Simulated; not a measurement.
# Si2O8Cd2Li4, r2SCAN: a self-consistent calculation at fixed positions

Program: an electronic-structure code (development build), plane waves with its own PAW datasets. The cell is a known structure type with other elements put in, then strained and with its atoms displaced. It was generated, and needn't be a real material.

## Input

Lengths are in Å, energies in eV and positions fractional. Keys for the starting density, mixing and convergence are left out.

```yaml
crystal:
  lattice:
    - [6.360581, -0.018507, 0.015522]
    - [-0.015246, 5.329395, 0.006301]
    - [0.011992, 0.005909, 5.004656]
  atoms:
    - { symbol: Si, position: [0.482969, 0.178901, 0.019583] }
    - { symbol: Si, position: [0.996655, 0.839394, 0.510475] }
    - { symbol: O, position: [0.507425, 0.20502, 0.370363] }
    - { symbol: O, position: [0.99185, 0.801815, 0.877681] }
    - { symbol: O, position: [0.283823, 0.372453, 0.905805] }
    - { symbol: O, position: [0.205123, 0.694694, 0.386741] }
    - { symbol: O, position: [0.702466, 0.332625, 0.905662] }
    - { symbol: O, position: [0.819467, 0.661676, 0.38203] }
    - { symbol: Cd, position: [0.99913, 0.14327, 0.986227] }
    - { symbol: Cd, position: [0.487092, 0.843981, 0.478569] }
    - { symbol: Li, position: [0.273888, 0.329111, 0.495907] }
    - { symbol: Li, position: [0.238181, 0.661886, 0.040749] }
    - { symbol: Li, position: [0.744753, 0.330677, 0.504192] }
    - { symbol: Li, position: [0.750879, 0.667329, 0.020598] }
    - { symbol: O, position: [0.009656, 0.145384, 0.457219] }
    - { symbol: O, position: [0.495007, 0.81595, 0.922731] }
kpoints:
  mp_grid: { grid: [3, 4, 4], shift: [0.0, 0.5, 0.5] }
magnetization:
  spin_polarized: false
scf:
  occupations: { method: fermi_dirac, width: 0.0487 }
  lower_state_search: "off"
hamiltonian:
  pseudopotentials: { kind: paw }
  xc: r2scan
basis:
  ecutwfc: 500
```

## Result

- Free energy: -23196.7140 eV per cell, -1449.7946 eV per atom (its zero depends on the PAW datasets)
- Energy extrapolated to zero smearing: -23196.7140 eV per cell
- Valence electrons: 108
- k-points at the start of the run: 24
- Spin: not polarised

Electrons near each atom are the smooth valence density's integral over a sphere (radii in Å: Si 1.40, O 0.95, Cd 1.40, Li 1.40). The spheres may overlap, only waves up to 11 Å⁻¹ are summed, and the values aren't ionic charges.

| Atom | Electrons |
|---|---|
| Si 1 | 5.11 |
| Si 2 | 6.50 |
| O 3 | 5.86 |
| O 4 | 5.84 |
| O 5 | 5.78 |
| O 6 | 5.91 |
| O 7 | 5.80 |
| O 8 | 5.87 |
| Cd 9 | 19.08 |
| Cd 10 | 19.04 |
| Li 11 | 3.96 |
| Li 12 | 4.93 |
| Li 13 | 4.01 |
| Li 14 | 4.37 |
| O 15 | 5.83 |
| O 16 | 5.65 |

Long-wave Fourier components of the smooth valence density, as the integral over the cell of the density times exp(-iG·r), in electrons:

| h k l | d, Å | Re | Im |
|---|---|---|---|
| 1 0 0 | 6.360 | 0.99 | -1.93 |
| 0 1 0 | 5.329 | 15.2 | 2.47 |
| 0 0 1 | 5.005 | 0.67 | -2.07 |
| 1 -1 0 | 4.097 | 0.33 | 14.9 |
| 1 1 0 | 4.073 | 4.70 | -15.9 |
| 1 0 1 | 3.942 | 20.3 | 4.94 |
| 1 0 -1 | 3.924 | 21.5 | -1.79 |
| 0 1 1 | 3.652 | 1.63 | -18.2 |
| 0 1 -1 | 3.644 | -5.51 | -17.9 |
| 2 0 0 | 3.180 | 25.5 | 2.95 |
| 1 -1 1 | 3.172 | 13.3 | 6.87 |
| 1 -1 -1 | 3.168 | 18.5 | -2.06 |
| 1 1 1 | 3.167 | 14.4 | 5.49 |
| 1 1 -1 | 3.152 | 13.2 | -1.81 |

This state isn't known to be the ground state.
